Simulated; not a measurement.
# CuCr2S4, r2SCANh: a self-consistent calculation at fixed positions

Program: an electronic-structure code (development build), plane waves with its own PAW datasets. The cell is a known structure type with other elements put in, then strained and with its atoms displaced. It was generated, and needn't be a real material.

## Input

Lengths are in Å, energies in eV and positions fractional. Keys for the starting density, mixing and convergence are left out.

```yaml
crystal:
  lattice:
    - [-0.119363, 3.564016, -0.062758]
    - [5.78265, -0.207315, -0.080879]
    - [-2.775812, 1.984296, -5.716837]
  atoms:
    - { symbol: Cu, position: [0.535073, 0.483444, 0.979672] }
    - { symbol: Cr, position: [0.243776, 0.773376, 0.537345] }
    - { symbol: Cr, position: [0.748631, 0.249809, 0.483152] }
    - { symbol: S, position: [0.832359, 0.475263, 0.255] }
    - { symbol: S, position: [0.155705, 0.530361, 0.727717] }
    - { symbol: S, position: [0.359614, 0.945104, 0.222679] }
    - { symbol: S, position: [0.630014, 0.055471, 0.754497] }
kpoints:
  mp_grid: { grid: [4, 2, 2], shift: [0, 0, 0] }
magnetization:
  spin_polarized: false
scf:
  occupations: { method: fermi_dirac, width: 0.0162 }
hamiltonian:
  pseudopotentials: { kind: paw }
  xc: r2scanh
basis:
  ecutwfc: 500
```

## Result

The hybrid ran on the mesh above. Its free energy and density were then corrected to a 5×4×3 mesh, by adding the change that an r2SCAN run showed between the two meshes.

- Free energy: -17017.2214 eV per cell, -2431.0316 eV per atom (its zero depends on the PAW datasets)
- Valence electrons: 71
- k-points at the start of the run: 12
- Spin: not polarised

Electrons near each atom are the smooth valence density's integral over a sphere (radii in Å: Cu 1.40, Cr 1.40, S 1.32). The spheres may overlap, only waves up to 11 Å⁻¹ are summed, and the values aren't ionic charges.

| Atom | Electrons |
|---|---|
| Cu 1 | 18.64 |
| Cr 2 | 13.37 |
| Cr 3 | 13.29 |
| S 4 | 5.38 |
| S 5 | 5.51 |
| S 6 | 5.24 |
| S 7 | 5.42 |

Long-wave Fourier components of the smooth valence density, as the integral over the cell of the density times exp(-iG·r), in electrons:

| h k l | d, Å | Re | Im |
|---|---|---|---|
| 0 0 1 | 5.720 | -6.65 | 3.77 |
| 0 1 0 | 5.248 | -15.6 | -1.77 |
| 0 1 -1 | 5.056 | -14.6 | 0.37 |
| 1 0 1 | 3.432 | -12.2 | 1.22 |
| 1 0 0 | 3.360 | -15.4 | 3.36 |
| 0 1 1 | 3.251 | -17.3 | -2.68 |
| 1 -1 1 | 3.127 | 26.6 | -3.09 |
| 0 1 -2 | 3.115 | -19.9 | 2.10 |
| 1 1 0 | 2.936 | 28.9 | -2.66 |
| 0 2 -1 | 2.884 | 27.5 | 0.07 |
| 0 0 2 | 2.860 | 21.3 | 0.21 |
| 1 -1 2 | 2.752 | 3.79 | 0.79 |
| 1 -1 0 | 2.735 | -10.6 | -6.41 |
| 1 1 1 | 2.671 | -10.4 | 1.38 |

This state isn't known to be the ground state. Spin polarisation was switched off, and a magnetic state may lie much lower.
